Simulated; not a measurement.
# HgRe, r2SCAN: a self-consistent calculation at fixed positions

Program: an electronic-structure code (development build), plane waves with its own PAW datasets. The cell is a known structure type with other elements put in, then strained and with its atoms displaced. It was generated, and needn't be a real material.

## Input

Lengths are in Å, energies in eV and positions fractional. Keys for the starting density, mixing and convergence are left out.

```yaml
crystal:
  lattice:
    - [3.722421, -0.073672, -0.071586]
    - [-0.073672, 3.458586, 0.008977]
    - [-0.071586, 0.008977, 3.54466]
  atoms:
    - { symbol: Hg, position: [0.090495, 0.911678, 0.04992] }
    - { symbol: Re, position: [0.511789, 0.51959, 0.511501] }
kpoints:
  mp_grid: { grid: [5, 5, 5], shift: [0.5, 0.0, 0.0] }
magnetization:
  spin_polarized: false
scf:
  occupations: { method: fermi_dirac }
  lower_state_search: "off"
hamiltonian:
  pseudopotentials: { kind: paw }
  xc: r2scan
basis:
  ecutwfc: 500
```

## Result

- Free energy: -24704.2526 eV per cell, -12352.1263 eV per atom (its zero depends on the PAW datasets)
- Energy extrapolated to zero smearing: -24704.1949 eV per cell
- Valence electrons: 35
- k-points at the start of the run: 63
- Spin: not polarised

Electrons near each atom are the smooth valence density's integral over a sphere (radii in Å: Hg 1.40, Re 1.40). The spheres may overlap, only waves up to 11 Å⁻¹ are summed, and the values aren't ionic charges.

| Atom | Electrons |
|---|---|
| Hg 1 | 18.64 |
| Re 2 | 13.12 |

Long-wave Fourier components of the smooth valence density, as its integral over the cell times exp(-iG·r), in electrons:

| h k l | d, Å | Re | Im |
|---|---|---|---|
| 1 0 0 | 3.718 | 2.34 | -7.11 |
| 0 0 1 | 3.543 | 3.89 | -3.68 |
| 0 1 0 | 3.456 | 2.53 | 8.51 |
| 1 0 -1 | 2.616 | 17.5 | -2.78 |
| 1 -1 0 | 2.585 | 11.4 | -9.41 |
| 1 0 1 | 2.516 | 13.1 | -9.06 |
| 1 1 0 | 2.481 | 16.6 | -1.40 |
| 0 1 1 | 2.479 | 16.3 | 1.22 |
| 0 1 -1 | 2.469 | 13.0 | 7.53 |
| 1 -1 -1 | 2.119 | 0.79 | -6.76 |
| 1 -1 1 | 2.059 | -3.73 | -7.94 |
| 1 1 -1 | 2.055 | 2.94 | 3.00 |
| 1 1 1 | 2.010 | 2.94 | -1.30 |
| 2 0 0 | 1.859 | 6.84 | -6.80 |

This state isn't known to be the ground state.
